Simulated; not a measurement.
# Rh8B4, r2SCAN: a self-consistent calculation at fixed positions

Program: an electronic-structure code (development build), plane waves with its own PAW datasets. The cell is a slab in vacuum. It was generated, and needn't be a real material.

## Input

Lengths are in Å, energies in eV and positions fractional. Keys for the starting density, mixing and convergence are left out.

```yaml
crystal:
  lattice:
    - [3.977473, 0.0, 0.0]
    - [-0.313378, 7.67855, 0.0]
    - [0.0, 0.0, 16.234074]
  atoms:
    - { symbol: Rh, position: [0.247306, 0.586804, 0.190564] }
    - { symbol: Rh, position: [0.749024, 0.08671, 0.255756] }
    - { symbol: Rh, position: [0.263863, 0.924218, 0.021812] }
    - { symbol: Rh, position: [0.741011, 0.427687, 0.086153] }
    - { symbol: Rh, position: [0.241361, 0.190333, 0.148115] }
    - { symbol: Rh, position: [0.797514, 0.702201, 0.300087] }
    - { symbol: Rh, position: [0.258435, 0.310615, 0.319383] }
    - { symbol: Rh, position: [0.769971, 0.815531, 0.130696] }
    - { symbol: B, position: [0.243159, 0.597474, 0.046257] }
    - { symbol: B, position: [0.76301, 0.09467, 0.058175] }
    - { symbol: B, position: [0.248779, 0.902015, 0.215722] }
    - { symbol: B, position: [0.729014, 0.39968, 0.22925] }
kpoints:
  mp_grid: { grid: [5, 3, 1], shift: [0.0, 0.0, 0.0] }
magnetization:
  spin_polarized: false
scf:
  occupations: { method: gaussian, width: 0.2576 }
  lower_state_search: "off"
hamiltonian:
  pseudopotentials: { kind: paw }
  xc: r2scan
basis:
  ecutwfc: 500
```

## Result

- Free energy: -51934.2241 eV per cell, -4327.8520 eV per atom (its zero depends on the PAW datasets)
- Energy extrapolated to zero smearing: -51933.9467 eV per cell
- Valence electrons: 148
- k-points at the start of the run: 8
- Spin: not polarised

Electrons near each atom are the smooth valence density's integral over a sphere (radii in Å: Rh 1.40, B 1.15). The spheres may overlap, only waves up to 11 Å⁻¹ are summed, and the values aren't ionic charges.

| Atom | Electrons |
|---|---|
| Rh 1 | 16.09 |
| Rh 2 | 16.00 |
| Rh 3 | 15.92 |
| Rh 4 | 16.00 |
| Rh 5 | 15.98 |
| Rh 6 | 15.84 |
| Rh 7 | 15.86 |
| Rh 8 | 16.01 |
| B 9 | 2.20 |
| B 10 | 2.24 |
| B 11 | 2.27 |
| B 12 | 2.32 |

Long-wave Fourier components of the smooth valence density, as its integral over the cell times exp(-iG·r), in electrons:

| h k l | d, Å | Re | Im |
|---|---|---|---|
| 0 0 1 | 16.234 | 52.1 | -107 |
| 0 0 2 | 8.117 | -34.3 | -42.5 |
| 0 1 0 | 7.679 | 1.45 | 0.48 |
| 0 1 1 | 6.941 | 4.58 | 11.8 |
| 0 1 -1 | 6.941 | 11.3 | 2.48 |
| 0 1 2 | 5.578 | 12.6 | 5.32 |
| 0 1 -2 | 5.578 | 3.60 | 6.90 |
| 0 0 3 | 5.411 | 2.15 | -1.02 |
| 0 1 3 | 4.423 | 5.41 | 3.86 |
| 0 1 -3 | 4.423 | 5.98 | -5.10 |
| 0 0 4 | 4.059 | -0.35 | -24.2 |
| 1 0 0 | 3.974 | 3.72 | -0.60 |
| 1 0 1 | 3.860 | 4.09 | -8.46 |
| 1 0 -1 | 3.860 | -5.68 | -0.25 |

This state isn't known to be the ground state.
